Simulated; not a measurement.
# Ba2YbLuO6, r2SCAN: a self-consistent calculation at fixed positions

Program: an electronic-structure code (development build), plane waves with its own PAW datasets. The cell is a known structure type with other elements put in, at an estimated volume. It was generated, and needn't be a real material.

## Input

Lengths are in Å, energies in eV and positions fractional. Keys for the starting density, mixing and convergence are left out.

```yaml
crystal:
  lattice:
    - [0.0, 4.291585, 4.291585]
    - [4.291585, 0.0, 4.291585]
    - [4.291585, 4.291585, 0.0]
  atoms:
    - { symbol: Ba, position: [0.25, 0.25, 0.25] }
    - { symbol: Ba, position: [0.75, 0.75, 0.75] }
    - { symbol: Yb, position: [0.5, 0.5, 0.5] }
    - { symbol: Lu, position: [0.0, 0.0, 0.0] }
    - { symbol: O, position: [0.75, 0.25, 0.25] }
    - { symbol: O, position: [0.25, 0.75, 0.25] }
    - { symbol: O, position: [0.25, 0.75, 0.75] }
    - { symbol: O, position: [0.75, 0.25, 0.75] }
    - { symbol: O, position: [0.25, 0.25, 0.75] }
    - { symbol: O, position: [0.75, 0.75, 0.25] }
kpoints:
  mp_grid: { grid: [4, 4, 4], shift: [0.0, 0.0, 0.0] }
magnetization:
  spin_polarized: false
scf:
  occupations: { method: fermi_dirac }
  lower_state_search: standard
hamiltonian:
  pseudopotentials: { kind: paw }
  xc: r2scan
basis:
  ecutwfc: 500
```

## Result

- Free energy: -43903.6222 eV per cell, -4390.3622 eV per atom (its zero depends on the PAW datasets)
- Energy extrapolated to zero smearing: -43903.4564 eV per cell
- Valence electrons: 105
- k-points at the start of the run: 8
- Spin: not polarised

Electrons near each atom are the smooth valence density's integral over a sphere (radii in Å: Ba 1.40, Yb 1.40, Lu 1.40, O 0.95). The spheres may overlap, only waves up to 11 Å⁻¹ are summed, and the values aren't ionic charges.

| Atom | Electrons |
|---|---|
| Ba 1 | 7.34 |
| Ba 2 | 7.34 |
| Yb 3 | 22.44 |
| Lu 4 | 23.35 |
| O 5 | 5.66 |
| O 6 | 5.66 |
| O 7 | 5.66 |
| O 8 | 5.66 |
| O 9 | 5.66 |
| O 10 | 5.66 |

Long-wave Fourier components of the smooth valence density, as its integral over the cell times exp(-iG·r), in electrons:

| h k l | d, Å | Re | Im |
|---|---|---|---|
| 0 0 1 | 4.955 | 0.95 | 0.00 |
| 0 1 0 | 4.955 | 0.95 | 0.00 |
| 1 0 0 | 4.955 | 0.95 | 0.00 |
| 1 1 1 | 4.955 | 0.95 | 0.00 |
| 0 1 1 | 4.292 | 39.0 | 0.00 |
| 1 0 1 | 4.292 | 39.0 | 0.00 |
| 1 1 0 | 4.292 | 39.0 | 0.00 |
| 1 2 1 | 3.035 | 31.5 | 0.00 |
| 2 1 1 | 3.035 | 31.5 | 0.00 |
| 0 1 -1 | 3.035 | 31.5 | 0.00 |
| 1 0 -1 | 3.035 | 31.5 | 0.00 |
| 1 1 2 | 3.035 | 31.5 | 0.00 |
| 1 -1 0 | 3.035 | 31.5 | 0.00 |
| 1 1 -1 | 2.588 | 0.88 | 0.00 |

This state isn't known to be the ground state.
